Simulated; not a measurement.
# Rb3F6Tl, Hartree-Fock: a self-consistent calculation at fixed positions

Program: an electronic-structure code (development build), plane waves with its own PAW datasets. The cell matches entry 1529657 of the Crystallography Open Database, at 1.026 times its volume per atom.

## Input

Lengths are in Å, energies in eV and positions fractional. Keys for the starting density, mixing and convergence are left out.

```yaml
crystal:
  lattice:
    - [0.0, 6.586026, 0.0]
    - [6.586026, 0.0, 0.0]
    - [3.293013, 3.293013, -4.755454]
  atoms:
    - { symbol: Rb, position: [0.5, 0.5, 0.0] }
    - { symbol: F, position: [0.21, 0.21, 0.58] }
    - { symbol: F, position: [0.79, 0.79, 0.42] }
    - { symbol: Rb, position: [0.75, 0.25, 0.5] }
    - { symbol: Rb, position: [0.25, 0.75, 0.5] }
    - { symbol: F, position: [0.0, 0.29, 0.0] }
    - { symbol: F, position: [0.29, 0.0, 0.0] }
    - { symbol: F, position: [0.0, 0.71, 0.0] }
    - { symbol: F, position: [0.71, 0.0, 0.0] }
    - { symbol: Tl, position: [0.0, 0.0, 0.0] }
kpoints:
  mp_grid: { grid: [2, 2, 2], shift: [0, 0, 0] }
magnetization:
  spin_polarized: false
scf:
  occupations: { method: fermi_dirac }
hamiltonian:
  pseudopotentials: { kind: paw }
  xc: hf
basis:
  ecutwfc: 420
```

## Result

The hybrid ran on the mesh above. Its free energy and density were then corrected to a 4×4×4 mesh, by adding the change that a PBE run showed between the two meshes.

- Free energy: -25795.4649 eV per cell, -2579.5465 eV per atom (its zero depends on the PAW datasets)
- Valence electrons: 82
- k-points at the start of the run: 4
- Spin: not polarised

Electrons near each atom are the smooth valence density's integral over a sphere (radii in Å: Rb 1.40, F 0.96, Tl 1.40). The spheres may overlap, only waves up to 11 Å⁻¹ are summed, and the values aren't ionic charges.

| Atom | Electrons |
|---|---|
| Rb 1 | 7.43 |
| F 2 | 6.88 |
| F 3 | 6.88 |
| Rb 4 | 7.46 |
| Rb 5 | 7.46 |
| F 6 | 6.92 |
| F 7 | 6.92 |
| F 8 | 6.92 |
| F 9 | 6.92 |
| Tl 10 | 12.41 |

Long-wave Fourier components of the smooth valence density, as its integral over the cell times exp(-iG·r), in electrons:

| h k l | d, Å | Re | Im |
|---|---|---|---|
| 0 1 0 | 5.415 | 16.9 | 0.00 |
| 1 0 0 | 5.415 | 16.9 | 0.00 |
| 0 1 1 | 5.415 | 16.9 | 0.00 |
| 1 0 1 | 5.415 | 16.9 | 0.00 |
| 0 0 1 | 4.755 | 18.1 | 0.00 |
| 1 1 1 | 4.657 | 9.73 | 0.00 |
| 1 -1 0 | 4.657 | 9.73 | 0.00 |
| 1 1 0 | 3.327 | 5.32 | 0.00 |
| 1 -1 1 | 3.327 | 5.32 | 0.00 |
| 1 -1 -1 | 3.327 | 5.32 | 0.00 |
| 1 1 2 | 3.327 | 5.32 | 0.00 |
| 0 2 1 | 3.293 | 35.0 | 0.00 |
| 2 0 1 | 3.293 | 35.0 | 0.00 |
| 0 1 -1 | 2.857 | 3.42 | 0.00 |

This state isn't known to be the ground state.
